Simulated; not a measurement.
# Cu, PBE: a self-consistent calculation at fixed positions

Program: an electronic-structure code (development build), plane waves with its own PAW datasets. The system is an isolated atom, molecule or cluster in a periodic box.

## Input

Lengths are in Å, energies in eV and positions fractional. Keys for the starting density, mixing and convergence are left out.

```yaml
crystal:
  lattice:
    - [5.365897, 0.0, 0.0]
    - [0.0, 7.8483, 0.0]
    - [0.0, 0.0, 8.563224]
  atoms:
    - { symbol: Cu, position: [0.486347, 0.599936, 0.94528] }
kpoints:
  mp_grid: { grid: [1, 1, 1], shift: [0.0, 0.0, 0.0] }
magnetization:
  spin_polarized: false
scf:
  occupations: { method: fermi_dirac }
  lower_state_search: "off"
hamiltonian:
  pseudopotentials: { kind: paw }
  xc: pbe
basis:
  ecutwfc: 420
```

## Result

- Free energy: -6621.7617 eV per cell, -6621.7617 eV per atom (its zero depends on the PAW datasets)
- Energy extrapolated to zero smearing: -6621.6741 eV per cell
- Valence electrons: 19
- k-points at the start of the run: 1
- Spin: not polarised

Electrons near each atom are the smooth valence density's integral over a sphere (radii in Å: Cu 1.40). The spheres may overlap, only waves up to 11 Å⁻¹ are summed, and the values aren't ionic charges.

| Atom | Electrons |
|---|---|
| Cu 1 | 17.87 |

Long-wave Fourier components of the smooth valence density, as its integral over the cell times exp(-iG·r), in electrons:

| h k l | d, Å | Re | Im |
|---|---|---|---|
| 0 0 1 | 8.563 | 17.2 | 6.15 |
| 0 1 0 | 7.848 | -14.7 | 10.6 |
| 0 1 1 | 5.786 | -16.8 | 4.90 |
| 0 1 -1 | 5.786 | -9.85 | 14.4 |
| 1 0 0 | 5.366 | -17.1 | -1.47 |
| 1 0 1 | 4.547 | -15.1 | -6.93 |
| 1 0 -1 | 4.547 | -16.1 | 4.25 |
| 1 1 0 | 4.430 | 14.2 | -8.53 |
| 1 -1 0 | 4.430 | 12.5 | 10.8 |
| 0 0 2 | 4.282 | 12.7 | 10.4 |
| 1 1 1 | 3.934 | 15.7 | -3.16 |
| 1 1 -1 | 3.934 | 10.1 | -12.4 |
| 1 -1 1 | 3.934 | 7.88 | 14.0 |
| 1 -1 -1 | 3.934 | 15.0 | 5.80 |

This state isn't known to be the ground state.
